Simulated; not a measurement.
# Al2Se4Hg, LDA: a self-consistent calculation at fixed positions

Program: an electronic-structure code (development build), plane waves with its own PAW datasets. The cell is a known structure type with other elements put in, at an estimated volume. It was generated, and needn't be a real material.

## Input

Lengths are in Å, energies in eV and positions fractional. Keys for the starting density, mixing and convergence are left out.

```yaml
crystal:
  lattice:
    - [0.0, 5.638329, 0.0]
    - [5.638329, 0.0, 0.0]
    - [2.819165, 2.819165, -5.686223]
  atoms:
    - { symbol: Al, position: [0.75, 0.25, 0.5] }
    - { symbol: Se, position: [0.375, 0.375, 0.75] }
    - { symbol: Se, position: [0.625, 0.125, 0.25] }
    - { symbol: Se, position: [0.875, 0.875, 0.75] }
    - { symbol: Se, position: [0.125, 0.625, 0.25] }
    - { symbol: Hg, position: [0.0, 0.0, 0.0] }
    - { symbol: Al, position: [0.5, 0.5, 0.0] }
kpoints:
  mp_grid: { grid: [4, 4, 3], shift: [0.0, 0.0, 0.5] }
magnetization:
  spin_polarized: false
scf:
  occupations: { method: gaussian, width: 0.0239 }
  lower_state_search: "off"
hamiltonian:
  pseudopotentials: { kind: paw }
  xc: lda
basis:
  ecutwfc: 420
```

## Result

- Free energy: -36085.0926 eV per cell, -5155.0132 eV per atom (its zero depends on the PAW datasets)
- Energy extrapolated to zero smearing: -36085.0926 eV per cell
- Valence electrons: 90
- k-points at the start of the run: 26
- Spin: not polarised

Electrons near each atom are the smooth valence density's integral over a sphere (radii in Å: Al 1.40, Se 1.40, Hg 1.40). The spheres may overlap, only waves up to 11 Å⁻¹ are summed, and the values aren't ionic charges.

| Atom | Electrons |
|---|---|
| Al 1 | 2.15 |
| Se 2 | 15.12 |
| Se 3 | 15.12 |
| Se 4 | 15.12 |
| Se 5 | 15.12 |
| Hg 6 | 18.93 |
| Al 7 | 2.15 |

Long-wave Fourier components of the smooth valence density, as its integral over the cell times exp(-iG·r), in electrons:

| h k l | d, Å | Re | Im |
|---|---|---|---|
| 0 0 1 | 5.686 | 17.2 | 0.00 |
| 0 1 0 | 5.052 | 15.0 | -1.50 |
| 0 1 1 | 5.052 | 15.0 | 1.50 |
| 1 0 0 | 5.052 | 15.0 | 1.50 |
| 1 0 1 | 5.052 | 15.0 | -1.50 |
| 1 -1 0 | 3.987 | 14.9 | 0.00 |
| 1 1 1 | 3.987 | 14.9 | 0.00 |
| 1 1 0 | 3.264 | 14.6 | 46.0 |
| 1 1 2 | 3.264 | 14.6 | -46.0 |
| 1 -1 1 | 3.264 | 14.6 | 46.0 |
| 1 -1 -1 | 3.264 | 14.6 | -46.0 |
| 0 1 2 | 3.146 | 12.4 | -0.38 |
| 0 1 -1 | 3.146 | 12.4 | 0.38 |
| 1 0 2 | 3.146 | 12.4 | 0.38 |

This state isn't known to be the ground state.
